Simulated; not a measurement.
# RbAs3Cd4, PBE: a self-consistent calculation at fixed positions

Program: an electronic-structure code (development build), plane waves with its own PAW datasets. The cell is a crystal's, with a point defect. It was generated, and needn't be a real material.

## Input

Lengths are in Å, energies in eV and positions fractional. Keys for the starting density, mixing and convergence are left out.

```yaml
crystal:
  lattice:
    - [4.620685, 0.011753, -0.031535]
    - [-2.300164, 3.986649, 0.019765]
    - [-2.39373, 1.33767, 12.403733]
  atoms:
    - { symbol: Rb, position: [0.448294, 0.49486, 0.489293] }
    - { symbol: As, position: [0.045501, 0.892431, 0.241032] }
    - { symbol: Cd, position: [0.876552, 0.051373, 0.720717] }
    - { symbol: Cd, position: [0.23929, 0.694955, 0.905335] }
    - { symbol: Cd, position: [0.707279, 0.317035, 0.086998] }
    - { symbol: As, position: [0.24441, 0.805934, 0.690245] }
    - { symbol: Cd, position: [0.75462, 0.181517, 0.307213] }
    - { symbol: As, position: [0.002685, 0.021789, 0.993181] }
kpoints:
  mp_grid: { grid: [5, 5, 2], shift: [0.0, 0.5, 0.0] }
magnetization:
  spin_polarized: false
scf:
  occupations: { method: fermi_dirac, width: 0.0728 }
  lower_state_search: "off"
hamiltonian:
  pseudopotentials: { kind: paw }
  xc: pbe
basis:
  ecutwfc: 420
```

## Result

- Free energy: -50853.6059 eV per cell, -6356.7007 eV per atom (its zero depends on the PAW datasets)
- Energy extrapolated to zero smearing: -50853.5817 eV per cell
- Valence electrons: 134
- k-points at the start of the run: 26
- Spin: not polarised

Electrons near each atom are the smooth valence density's integral over a sphere (radii in Å: Rb 1.40, As 1.40, Cd 1.40). The spheres may overlap, only waves up to 11 Å⁻¹ are summed, and the values aren't ionic charges.

| Atom | Electrons |
|---|---|
| Rb 1 | 7.47 |
| As 2 | 13.84 |
| Cd 3 | 18.75 |
| Cd 4 | 18.68 |
| Cd 5 | 18.63 |
| As 6 | 14.07 |
| Cd 7 | 18.78 |
| As 8 | 13.93 |

Long-wave Fourier components of the smooth valence density, as its integral over the cell times exp(-iG·r), in electrons:

| h k l | d, Å | Re | Im |
|---|---|---|---|
| 0 0 1 | 12.386 | 23.9 | 0.77 |
| 0 0 2 | 6.193 | -18.2 | -2.51 |
| 0 0 3 | 4.129 | 33.1 | 0.67 |
| 1 0 0 | 3.980 | 26.7 | 9.00 |
| 1 -1 -1 | 3.973 | 11.8 | -10.3 |
| 0 1 0 | 3.969 | 29.0 | -2.16 |
| 1 0 -1 | 3.927 | -15.5 | -5.18 |
| 0 1 1 | 3.905 | -25.5 | 5.13 |
| 1 -1 0 | 3.891 | -21.1 | 4.12 |
| 1 -1 -2 | 3.684 | 26.7 | 1.13 |
| 1 0 1 | 3.666 | 39.0 | 1.35 |
| 0 1 -1 | 3.665 | 27.1 | -3.38 |
| 1 0 -2 | 3.544 | -28.8 | -10.1 |
| 0 1 2 | 3.520 | -37.3 | -6.21 |

This state isn't known to be the ground state.
